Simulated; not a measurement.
# Ti4O6, a composed functional: a self-consistent calculation at fixed positions

Program: an electronic-structure code (development build), plane waves with its own PAW datasets. The cell is strained, with displaced atoms. It was generated, and needn't be a real material.

## Input

Lengths are in Å, energies in eV and positions fractional. Keys for the starting density, mixing and convergence are left out.

```yaml
crystal:
  lattice:
    - [5.40177795, 0.0009523, -0.00105306]
    - [2.95624738, 4.52040623, -0.00206932]
    - [2.95490764, 1.59753553, 4.22605454]
  atoms:
    - { symbol: Ti, position: [0.11203104, 0.09213256, 0.09319934] }
    - { symbol: Ti, position: [0.38658434, 0.42632859, 0.38002128] }
    - { symbol: Ti, position: [0.88436161, 0.90478427, 0.89031331] }
    - { symbol: Ti, position: [0.58479116, 0.60563215, 0.63838737] }
    - { symbol: O, position: [0.69143471, 0.81652146, 0.25220466] }
    - { symbol: O, position: [0.24122697, 0.67806251, 0.82875793] }
    - { symbol: O, position: [0.77498886, 0.22332551, 0.71132425] }
    - { symbol: O, position: [0.28362826, 0.20683207, 0.77085635] }
    - { symbol: O, position: [0.76691122, 0.30123904, 0.20121301] }
    - { symbol: O, position: [0.22121632, 0.73132276, 0.29719159] }
kpoints:
  mp_grid: { grid: [3, 3, 3], shift: [0, 0, 0] }
magnetization:
  spin_polarized: false
scf:
  occupations: { method: fermi_dirac }
hamiltonian:
  pseudopotentials: { kind: paw }
  xc:
    exchange: pbe
    correlation: pbe
    exx: { coeff: 0.409, omega: 0.156 }
basis:
  ecutwfc: 420
```

## Result

The hybrid ran on the mesh above. Its free energy and density were then corrected to a 4×4×4 mesh, by adding the change that a PBE run showed between the two meshes.

- Free energy: -13378.8981 eV per cell, -1337.8898 eV per atom (its zero depends on the PAW datasets)
- Valence electrons: 84
- k-points at the start of the run: 14
- Spin: not polarised

Electrons near each atom are the smooth valence density's integral over a sphere (radii in Å: Ti 1.40, O 0.95). The spheres may overlap, only waves up to 11 Å⁻¹ are summed, and the values aren't ionic charges.

| Atom | Electrons |
|---|---|
| Ti 1 | 16.19 |
| Ti 2 | 15.61 |
| Ti 3 | 16.02 |
| Ti 4 | 14.58 |
| O 5 | 6.21 |
| O 6 | 6.45 |
| O 7 | 6.61 |
| O 8 | 6.55 |
| O 9 | 6.32 |
| O 10 | 6.96 |

Long-wave Fourier components of the smooth valence density, as its integral over the cell times exp(-iG·r), in electrons:

| h k l | d, Å | Re | Im |
|---|---|---|---|
| 1 1 1 | 4.512 | -1.19 | -1.16 |
| 0 1 0 | 4.229 | -0.27 | 1.16 |
| 1 0 0 | 4.228 | -1.34 | -1.22 |
| 0 0 1 | 4.227 | 4.09 | 1.10 |
| 1 1 0 | 3.720 | 19.6 | 1.86 |
| 1 0 1 | 3.719 | 15.2 | -0.70 |
| 0 1 1 | 3.717 | 18.1 | -0.15 |
| 2 1 1 | 2.695 | -31.3 | -3.13 |
| 1 2 1 | 2.694 | -29.2 | 4.29 |
| 1 1 2 | 2.693 | -30.9 | -0.56 |
| 0 1 -1 | 2.570 | 15.9 | -1.47 |
| 1 -1 0 | 2.569 | 16.4 | 5.25 |
| 1 0 -1 | 2.569 | 17.9 | -0.06 |
| 2 2 1 | 2.314 | -3.98 | -1.83 |

This state isn't known to be the ground state.
